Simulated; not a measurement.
# I2O6Li2, r2SCAN: a self-consistent calculation at fixed positions

Program: an electronic-structure code (development build), plane waves with its own PAW datasets. The cell is disordered. It was generated, and needn't be a real material.

## Input

Lengths are in Å, energies in eV and positions fractional. Keys for the starting density, mixing and convergence are left out.

```yaml
crystal:
  lattice:
    - [4.239564, 0.829125, -0.992099]
    - [0.336032, 5.158349, 0.077656]
    - [0.543111, -0.711545, 6.108106]
  atoms:
    - { symbol: I, position: [0.718589, 0.358229, 0.000825] }
    - { symbol: I, position: [0.538241, 0.474786, 0.511055] }
    - { symbol: O, position: [0.669642, 0.990977, 0.726649] }
    - { symbol: O, position: [0.124099, 0.268042, 0.315914] }
    - { symbol: O, position: [0.572118, 0.987937, 0.343919] }
    - { symbol: O, position: [0.920979, 0.93211, 0.176738] }
    - { symbol: O, position: [0.408225, 0.03274, 0.028356] }
    - { symbol: O, position: [0.353611, 0.731533, 0.183136] }
    - { symbol: Li, position: [0.123147, 0.115169, 0.662855] }
    - { symbol: Li, position: [0.101162, 0.639227, 0.826828] }
kpoints:
  mp_grid: { grid: [4, 4, 3], shift: [0.0, 0.0, 0.5] }
magnetization:
  spin_polarized: false
scf:
  occupations: { method: fermi_dirac, width: 0.0173 }
  lower_state_search: "off"
hamiltonian:
  pseudopotentials: { kind: paw }
  xc: r2scan
basis:
  ecutwfc: 500
```

## Result

- Free energy: -18854.1107 eV per cell, -1885.4111 eV per atom (its zero depends on the PAW datasets)
- Energy extrapolated to zero smearing: -18854.1078 eV per cell
- Valence electrons: 76
- k-points at the start of the run: 26
- Spin: not polarised

Electrons near each atom are the smooth valence density's integral over a sphere (radii in Å: I 1.40, O 0.95, Li 1.40). The spheres may overlap, only waves up to 11 Å⁻¹ are summed, and the values aren't ionic charges.

| Atom | Electrons |
|---|---|
| I 1 | 14.85 |
| I 2 | 14.90 |
| O 3 | 5.40 |
| O 4 | 5.36 |
| O 5 | 5.22 |
| O 6 | 5.27 |
| O 7 | 5.32 |
| O 8 | 5.33 |
| Li 9 | 2.58 |
| Li 10 | 2.58 |

Long-wave Fourier components of the smooth valence density, as the integral over the cell of the density times exp(-iG·r), in electrons:

| h k l | d, Å | Re | Im |
|---|---|---|---|
| 0 0 1 | 6.085 | 3.90 | -9.95 |
| 0 1 0 | 5.003 | -2.07 | -10.7 |
| 1 0 0 | 4.254 | -17.8 | 11.4 |
| 0 1 -1 | 3.979 | 4.83 | 1.18 |
| 0 1 1 | 3.759 | 7.51 | -5.67 |
| 1 0 -1 | 3.742 | 12.7 | 5.90 |
| 1 1 0 | 3.697 | 13.5 | -3.83 |
| 1 1 -1 | 3.420 | 5.79 | -3.45 |
| 1 0 1 | 3.277 | 1.14 | 4.04 |
| 0 0 2 | 3.042 | 8.07 | -3.80 |
| 1 1 1 | 2.951 | -2.71 | -3.34 |
| 1 -1 0 | 2.921 | -1.70 | -2.10 |
| 1 -1 -1 | 2.700 | -20.6 | -7.01 |
| 0 1 -2 | 2.669 | -21.9 | -8.23 |

This state isn't known to be the ground state.
